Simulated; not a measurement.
# NbH2, PBEsol +U with spin-orbit coupling: a self-consistent calculation at fixed positions

Program: an electronic-structure code (development build), plane waves with its own PAW datasets. The cell matches entry 9009022 of the Crystallography Open Database, at 1.044 times its volume per atom.

## Input

Lengths are in Å, energies in eV and positions fractional. Keys for the starting density, mixing and convergence are left out.

```yaml
crystal:
  lattice:
    - [0.0, 2.314616, 2.314616]
    - [2.314616, 0.0, 2.314616]
    - [2.314616, 2.314616, 0.0]
  atoms:
    - { symbol: Nb, position: [0.0, 0.0, 0.0], spin: 1, spin_axis: [0.70711, 0.70711, 0.0] }
    - { symbol: H, position: [0.25, 0.25, 0.25] }
    - { symbol: H, position: [0.75, 0.75, 0.75] }
kpoints:
  mp_grid: { grid: [7, 7, 7], shift: [0.0, 0.0, 0.0] }
magnetization:
  noncollinear: true
  spin_orbit: true
scf:
  occupations: { method: gaussian, width: 0.1088 }
hamiltonian:
  pseudopotentials: { kind: paw_fr }
  xc: pbesol
  hubbard:
    projectors: all-electron-ortho-atomic
    sites: [{ species: Nb, l: d, u_eff: 2.84 }]
basis:
  ecutwfc: 420
```

## Result

- Free energy: -4525.1555 eV per cell, -1508.3852 eV per atom (its zero depends on the PAW datasets)
- Energy extrapolated to zero smearing: -4525.1540 eV per cell
- Valence electrons: 15
- k-points at the start of the run: 64
- Spin: spinor wavefunctions
- Total spin moment of the cell: about (0.1, 0.1, 0.0) μB

Electrons near each atom are the smooth valence density's integral over a sphere (radii in Å: Nb 1.40, H 0.66). The spheres may overlap, only waves up to 11 Å⁻¹ are summed, and the values aren't ionic charges. The spin moments are the program's own, under a smooth weight round each atom that overlaps its neighbours', so an atom can show some of a neighbour's spin and they needn't add up to the total.

| Atom | Electrons | Spin moment (x, y, z), μB |
|---|---|---|
| Nb 1 | 11.41 | 0.08, 0.08, 0.00 |
| H 2 | 0.73 | 0.03, 0.03, 0.00 |
| H 3 | 0.73 | 0.03, 0.03, 0.00 |

Eigenvalues of the Hubbard occupation matrices (spin and orbital together):

- Nb 1 4d: 0.38 0.38 0.39 0.40 0.40 0.40 0.46 0.46 0.56 0.56

Long-wave Fourier components of the smooth valence density, as its integral over the cell times exp(-iG·r), in electrons:

| h k l | d, Å | Re | Im |
|---|---|---|---|
| 0 0 1 | 2.673 | 5.84 | 0.00 |
| 0 1 0 | 2.673 | 5.84 | 0.00 |
| 1 0 0 | 2.673 | 5.84 | 0.00 |
| 1 1 1 | 2.673 | 5.84 | 0.00 |
| 0 1 1 | 2.315 | 3.75 | 0.00 |
| 1 0 1 | 2.315 | 3.75 | 0.00 |
| 1 1 0 | 2.315 | 3.75 | 0.00 |
| 0 1 -1 | 1.637 | 2.98 | 0.00 |
| 1 0 -1 | 1.637 | 2.98 | 0.00 |
| 1 1 2 | 1.637 | 2.98 | 0.00 |
| 1 2 1 | 1.637 | 2.98 | 0.00 |
| 1 -1 0 | 1.637 | 2.98 | 0.00 |
| 2 1 1 | 1.637 | 2.98 | 0.00 |
| 0 1 2 | 1.396 | 1.38 | 0.00 |

This state isn't known to be the ground state.
